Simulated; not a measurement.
# CaSn3, PBEsol: a self-consistent calculation at fixed positions

Program: an electronic-structure code (development build), plane waves with its own PAW datasets. The cell is strained, with displaced atoms. It was generated, and needn't be a real material.

## Input

Lengths are in Å, energies in eV and positions fractional. Keys for the starting density, mixing and convergence are left out.

```yaml
crystal:
  lattice:
    - [4.927786, -0.036231, 0.09497]
    - [-0.036231, 4.693536, 0.032806]
    - [0.09497, 0.032806, 4.74853]
  atoms:
    - { symbol: Ca, position: [0.03403, 0.90037, 0.881403] }
    - { symbol: Sn, position: [0.045973, 0.484527, 0.462884] }
    - { symbol: Sn, position: [0.579367, 0.035715, 0.519462] }
    - { symbol: Sn, position: [0.431758, 0.49505, 0.10032] }
kpoints:
  mp_grid: { grid: [4, 4, 4], shift: [0.0, 0.5, 0.0] }
magnetization:
  spin_polarized: false
scf:
  occupations: { method: fermi_dirac, width: 0.1409 }
  lower_state_search: "off"
hamiltonian:
  pseudopotentials: { kind: paw }
  xc: pbesol
basis:
  ecutwfc: 420
```

## Result

- Free energy: -19643.2776 eV per cell, -4910.8194 eV per atom (its zero depends on the PAW datasets)
- Energy extrapolated to zero smearing: -19643.2296 eV per cell
- Valence electrons: 52
- k-points at the start of the run: 32
- Spin: not polarised

Electrons near each atom are the smooth valence density's integral over a sphere (radii in Å: Ca 1.40, Sn 1.40). The spheres may overlap, only waves up to 11 Å⁻¹ are summed, and the values aren't ionic charges.

| Atom | Electrons |
|---|---|
| Ca 1 | 8.57 |
| Sn 2 | 12.40 |
| Sn 3 | 12.21 |
| Sn 4 | 12.36 |

Long-wave Fourier components of the smooth valence density, as its integral over the cell times exp(-iG·r), in electrons:

| h k l | d, Å | Re | Im |
|---|---|---|---|
| 1 0 0 | 4.925 | -1.74 | -4.11 |
| 0 0 1 | 4.745 | -7.16 | -2.46 |
| 0 1 0 | 4.693 | -5.08 | 0.62 |
| 1 0 1 | 3.486 | -5.39 | 0.20 |
| 1 -1 0 | 3.424 | -4.68 | 4.76 |
| 1 1 0 | 3.371 | -1.87 | 14.1 |
| 0 1 1 | 3.361 | -6.19 | 16.9 |
| 1 0 -1 | 3.352 | -0.37 | -11.6 |
| 0 1 -1 | 3.313 | -1.03 | -6.44 |
| 1 -1 1 | 2.799 | 27.2 | -6.36 |
| 1 1 1 | 2.798 | 22.3 | -1.90 |
| 1 -1 -1 | 2.755 | 17.3 | -4.21 |
| 1 1 -1 | 2.701 | 21.0 | -2.35 |
| 2 0 0 | 2.462 | 17.9 | -6.14 |

This state isn't known to be the ground state.
